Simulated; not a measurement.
# Cs2Ni2Cl6, a composed functional: a self-consistent calculation at fixed positions

Program: an electronic-structure code (development build), plane waves with its own PAW datasets. The cell is strained, with displaced atoms. It was generated, and needn't be a real material.

## Input

Lengths are in Å, energies in eV and positions fractional. Keys for the starting density, mixing and convergence are left out.

```yaml
crystal:
  lattice:
    - [3.629043, 6.296922, 0.026429]
    - [-3.607409, 6.284431, -0.021809]
    - [0.040038, 0.002214, 6.071698]
  atoms:
    - { symbol: Cs, position: [0.328859, 0.303324, 0.727484] }
    - { symbol: Cs, position: [0.640746, 0.691114, 0.232439] }
    - { symbol: Ni, position: [0.028582, 0.976925, 0.052847] }
    - { symbol: Ni, position: [0.00128, 0.00594, 0.489879] }
    - { symbol: Cl, position: [0.182616, 0.129176, 0.287178] }
    - { symbol: Cl, position: [0.874517, 0.283864, 0.743969] }
    - { symbol: Cl, position: [0.710389, 0.123475, 0.275112] }
    - { symbol: Cl, position: [0.864549, 0.887028, 0.742951] }
    - { symbol: Cl, position: [0.149488, 0.735964, 0.225915] }
    - { symbol: Cl, position: [0.301909, 0.828483, 0.795924] }
kpoints:
  mp_grid: { grid: [3, 3, 3], shift: [0.0, 0.0, 0.0] }
magnetization:
  spin_polarized: false
scf:
  occupations: { method: gaussian, width: 0.0244 }
  lower_state_search: "off"
hamiltonian:
  pseudopotentials: { kind: paw }
  xc: { exchange: r2scan, correlation: pbesol }
basis:
  ecutwfc: 500
```

## Result

- Free energy: -29622.4959 eV per cell, -2962.2496 eV per atom (its zero depends on the PAW datasets)
- Energy extrapolated to zero smearing: -29622.4959 eV per cell
- Valence electrons: 96
- k-points at the start of the run: 14
- Spin: not polarised

Electrons near each atom are the smooth valence density's integral over a sphere (radii in Å: Cs 1.40, Ni 1.38, Cl 1.28). The spheres may overlap, only waves up to 11 Å⁻¹ are summed, and the values aren't ionic charges.

| Atom | Electrons |
|---|---|
| Cs 1 | 6.69 |
| Cs 2 | 6.69 |
| Ni 3 | 18.13 |
| Ni 4 | 17.73 |
| Cl 5 | 6.31 |
| Cl 6 | 6.26 |
| Cl 7 | 6.30 |
| Cl 8 | 6.32 |
| Cl 9 | 6.70 |
| Cl 10 | 6.28 |

Long-wave Fourier components of the smooth valence density, as its integral over the cell times exp(-iG·r), in electrons:

| h k l | d, Å | Re | Im |
|---|---|---|---|
| 1 1 0 | 6.291 | 38.2 | -2.11 |
| 1 0 0 | 6.282 | 36.4 | -5.17 |
| 0 1 0 | 6.263 | 42.5 | 2.46 |
| 0 0 1 | 6.071 | -1.30 | -6.24 |
| 1 0 1 | 4.392 | -0.70 | -6.96 |
| 0 1 -1 | 4.384 | -7.29 | 14.8 |
| 1 1 1 | 4.370 | -1.58 | -6.27 |
| 1 1 -1 | 4.367 | 3.49 | 4.14 |
| 1 0 -1 | 4.340 | -2.64 | 0.05 |
| 0 1 1 | 4.335 | 3.58 | 0.12 |
| 2 1 0 | 3.634 | 29.3 | -1.84 |
| 1 2 0 | 3.623 | 31.0 | 7.02 |
| 1 -1 0 | 3.618 | 29.1 | -2.82 |
| 2 2 0 | 3.145 | 15.9 | -0.05 |

This state isn't known to be the ground state.
